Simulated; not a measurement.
# Cs3F6Tb, PBE: a self-consistent calculation at fixed positions

Program: an electronic-structure code (development build), plane waves with its own PAW datasets. The cell matches entry 1535589 of the Crystallography Open Database, at 1.037 times its volume per atom.

## Input

Lengths are in Å, energies in eV and positions fractional. Keys for the starting density, mixing and convergence are left out.

```yaml
crystal:
  lattice:
    - [0.0, 4.959867, 4.959867]
    - [4.959867, 0.0, 4.959867]
    - [4.959867, 4.959867, 0.0]
  atoms:
    - { symbol: Cs, position: [0.25, 0.25, 0.25] }
    - { symbol: Cs, position: [0.75, 0.75, 0.75] }
    - { symbol: Cs, position: [0.5, 0.5, 0.5] }
    - { symbol: F, position: [0.8, 0.2, 0.2] }
    - { symbol: F, position: [0.2, 0.8, 0.2] }
    - { symbol: F, position: [0.2, 0.8, 0.8] }
    - { symbol: F, position: [0.8, 0.2, 0.8] }
    - { symbol: F, position: [0.2, 0.2, 0.8] }
    - { symbol: F, position: [0.8, 0.8, 0.2] }
    - { symbol: Tb, position: [0.0, 0.0, 0.0] }
kpoints:
  mp_grid: { grid: [3, 3, 3], shift: [0.0, 0.0, 0.0] }
magnetization:
  spin_polarized: false
scf:
  occupations: { method: fermi_dirac }
  lower_state_search: "off"
hamiltonian:
  pseudopotentials: { kind: paw }
  xc: pbe
basis:
  ecutwfc: 420
```

## Result

- Free energy: -31813.2270 eV per cell, -3181.3227 eV per atom (its zero depends on the PAW datasets)
- Energy extrapolated to zero smearing: -31812.8402 eV per cell
- Valence electrons: 88
- k-points at the start of the run: 4
- Spin: not polarised

Electrons near each atom are the smooth valence density's integral over a sphere (radii in Å: Cs 1.40, F 0.96, Tb 1.40). The spheres may overlap, only waves up to 11 Å⁻¹ are summed, and the values aren't ionic charges.

| Atom | Electrons |
|---|---|
| Cs 1 | 6.67 |
| Cs 2 | 6.67 |
| Cs 3 | 6.71 |
| F 4 | 6.76 |
| F 5 | 6.76 |
| F 6 | 6.76 |
| F 7 | 6.76 |
| F 8 | 6.76 |
| F 9 | 6.76 |
| Tb 10 | 18.04 |

Long-wave Fourier components of the smooth valence density, as its integral over the cell times exp(-iG·r), in electrons:

| h k l | d, Å | Re | Im |
|---|---|---|---|
| 0 0 1 | 5.727 | 22.1 | 0.00 |
| 0 1 0 | 5.727 | 22.1 | 0.00 |
| 1 0 0 | 5.727 | 22.1 | 0.00 |
| 1 1 1 | 5.727 | 22.1 | 0.00 |
| 0 1 1 | 4.960 | 25.3 | 0.00 |
| 1 0 1 | 4.960 | 25.3 | 0.00 |
| 1 1 0 | 4.960 | 25.3 | 0.00 |
| 0 1 -1 | 3.507 | 17.4 | 0.00 |
| 1 0 -1 | 3.507 | 17.4 | 0.00 |
| 1 1 2 | 3.507 | 17.4 | 0.00 |
| 1 2 1 | 3.507 | 17.4 | 0.00 |
| 1 -1 0 | 3.507 | 17.4 | 0.00 |
| 2 1 1 | 3.507 | 17.4 | 0.00 |
| 0 1 2 | 2.991 | 6.52 | 0.00 |

This state isn't known to be the ground state.
